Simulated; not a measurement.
# Cd2SiPS6, r2SCAN: a self-consistent calculation at fixed positions

Program: an electronic-structure code (development build), plane waves with its own PAW datasets. The cell is a crystal's, with a point defect. It was generated, and needn't be a real material.

## Input

Lengths are in Å, energies in eV and positions fractional. Keys for the starting density, mixing and convergence are left out.

```yaml
crystal:
  lattice:
    - [3.160564, 5.433709, 0.00744]
    - [-3.137361, 5.420313, -0.001999]
    - [-3.135243, 1.805581, 6.55023]
  atoms:
    - { symbol: Cd, position: [0.336492, 0.308759, 0.000889] }
    - { symbol: Cd, position: [0.65642, 0.636669, 0.001101] }
    - { symbol: Si, position: [0.078642, 0.877577, 0.16971] }
    - { symbol: P, position: [0.952425, 0.112394, 0.818916] }
    - { symbol: S, position: [0.803922, 0.103464, 0.291365] }
    - { symbol: S, position: [0.089158, 0.508, 0.260014] }
    - { symbol: S, position: [0.412199, 0.793412, 0.275498] }
    - { symbol: S, position: [0.258045, 0.882461, 0.735658] }
    - { symbol: S, position: [0.906481, 0.491317, 0.743161] }
    - { symbol: S, position: [0.60311, 0.165458, 0.734861] }
kpoints:
  mp_grid: { grid: [4, 4, 3], shift: [0.0, 0.0, 0.0] }
magnetization:
  spin_polarized: false
scf:
  occupations: { method: fermi_dirac }
  lower_state_search: "off"
hamiltonian:
  pseudopotentials: { kind: paw }
  xc: r2scan
basis:
  ecutwfc: 500
```

## Result

- Free energy: -23373.9539 eV per cell, -2337.3954 eV per atom (its zero depends on the PAW datasets)
- Energy extrapolated to zero smearing: -23373.8641 eV per cell
- Valence electrons: 85
- k-points at the start of the run: 26
- Spin: not polarised

Electrons near each atom are the smooth valence density's integral over a sphere (radii in Å: Cd 1.40, Si 1.40, P 1.39, S 1.32). The spheres may overlap, only waves up to 11 Å⁻¹ are summed, and the values aren't ionic charges.

| Atom | Electrons |
|---|---|
| Cd 1 | 18.52 |
| Cd 2 | 18.64 |
| Si 3 | 4.35 |
| P 4 | 5.32 |
| S 5 | 5.31 |
| S 6 | 5.34 |
| S 7 | 5.47 |
| S 8 | 5.43 |
| S 9 | 5.41 |
| S 10 | 5.32 |

Long-wave Fourier components of the smooth valence density, as its integral over the cell times exp(-iG·r), in electrons:

| h k l | d, Å | Re | Im |
|---|---|---|---|
| 0 0 1 | 6.554 | 35.6 | 0.77 |
| 1 0 0 | 5.263 | -11.5 | -0.42 |
| 0 1 1 | 5.238 | -10.0 | -1.17 |
| 1 1 0 | 5.230 | -8.40 | -4.59 |
| 1 0 -1 | 4.765 | -12.3 | -0.61 |
| 0 1 0 | 4.762 | -11.5 | -2.63 |
| 1 1 1 | 4.753 | -9.42 | -3.80 |
| 1 0 1 | 3.658 | -16.6 | -1.05 |
| 0 1 2 | 3.643 | -15.6 | -1.57 |
| 1 1 -1 | 3.641 | -15.3 | -2.50 |
| 0 0 2 | 3.277 | 9.31 | 1.56 |
| 0 1 -1 | 3.190 | -17.5 | -3.67 |
| 1 1 2 | 3.186 | -13.6 | 0.03 |
| 1 0 -2 | 3.186 | -15.9 | -1.16 |

This state isn't known to be the ground state.
